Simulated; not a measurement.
# VBi2, a composed functional: a self-consistent calculation at fixed positions

Program: an electronic-structure code (development build), plane waves with its own PAW datasets. The cell is a known structure type with other elements put in, at an estimated volume. It was generated, and needn't be a real material.

## Input

Lengths are in Å, energies in eV and positions fractional. Keys for the starting density, mixing and convergence are left out.

```yaml
crystal:
  lattice:
    - [0.0, 3.31709157, 0.0]
    - [3.31709157, 0.0, 0.0]
    - [1.65854579, 1.65854579, -6.40478942]
  atoms:
    - { symbol: V, position: [0.0, 0.0, 0.0] }
    - { symbol: Bi, position: [0.363, 0.363, 0.274] }
    - { symbol: Bi, position: [0.637, 0.637, 0.726] }
kpoints:
  mp_grid: { grid: [6, 6, 3], shift: [0.0, 0.0, 0.5] }
magnetization:
  spin_polarized: false
scf:
  occupations: { method: gaussian, width: 0.2285 }
  lower_state_search: "off"
hamiltonian:
  pseudopotentials: { kind: paw }
  xc: { exchange: { b88: 0.46, pbe: 0.54 }, correlation: pbesol }
basis:
  ecutwfc: 420
```

## Result

- Free energy: -27785.3480 eV per cell, -9261.7827 eV per atom (its zero depends on the PAW datasets)
- Energy extrapolated to zero smearing: -27785.2925 eV per cell
- Valence electrons: 43
- k-points at the start of the run: 34
- Spin: not polarised

Electrons near each atom are the smooth valence density's integral over a sphere (radii in Å: V 1.40, Bi 1.40). The spheres may overlap, only waves up to 11 Å⁻¹ are summed, and the values aren't ionic charges.

| Atom | Electrons |
|---|---|
| V 1 | 12.06 |
| Bi 2 | 12.94 |
| Bi 3 | 12.94 |

Long-wave Fourier components of the smooth valence density, as its integral over the cell times exp(-iG·r), in electrons:

| h k l | d, Å | Re | Im |
|---|---|---|---|
| 0 0 1 | 6.405 | 7.80 | 0.00 |
| 0 1 0 | 3.211 | -2.31 | 0.00 |
| 0 1 1 | 3.211 | -2.31 | 0.00 |
| 1 0 0 | 3.211 | -2.31 | 0.00 |
| 1 0 1 | 3.211 | -2.31 | 0.00 |
| 0 0 2 | 3.202 | -7.33 | 0.00 |
| 0 1 2 | 2.619 | 18.9 | 0.00 |
| 0 1 -1 | 2.619 | 18.9 | 0.00 |
| 1 0 2 | 2.619 | 18.9 | 0.00 |
| 1 0 -1 | 2.619 | 18.9 | 0.00 |
| 1 -1 0 | 2.345 | 18.2 | 0.00 |
| 1 1 1 | 2.345 | 18.2 | 0.00 |
| 1 1 2 | 2.203 | 4.70 | 0.00 |
| 1 -1 1 | 2.203 | 4.70 | 0.00 |

This state isn't known to be the ground state.
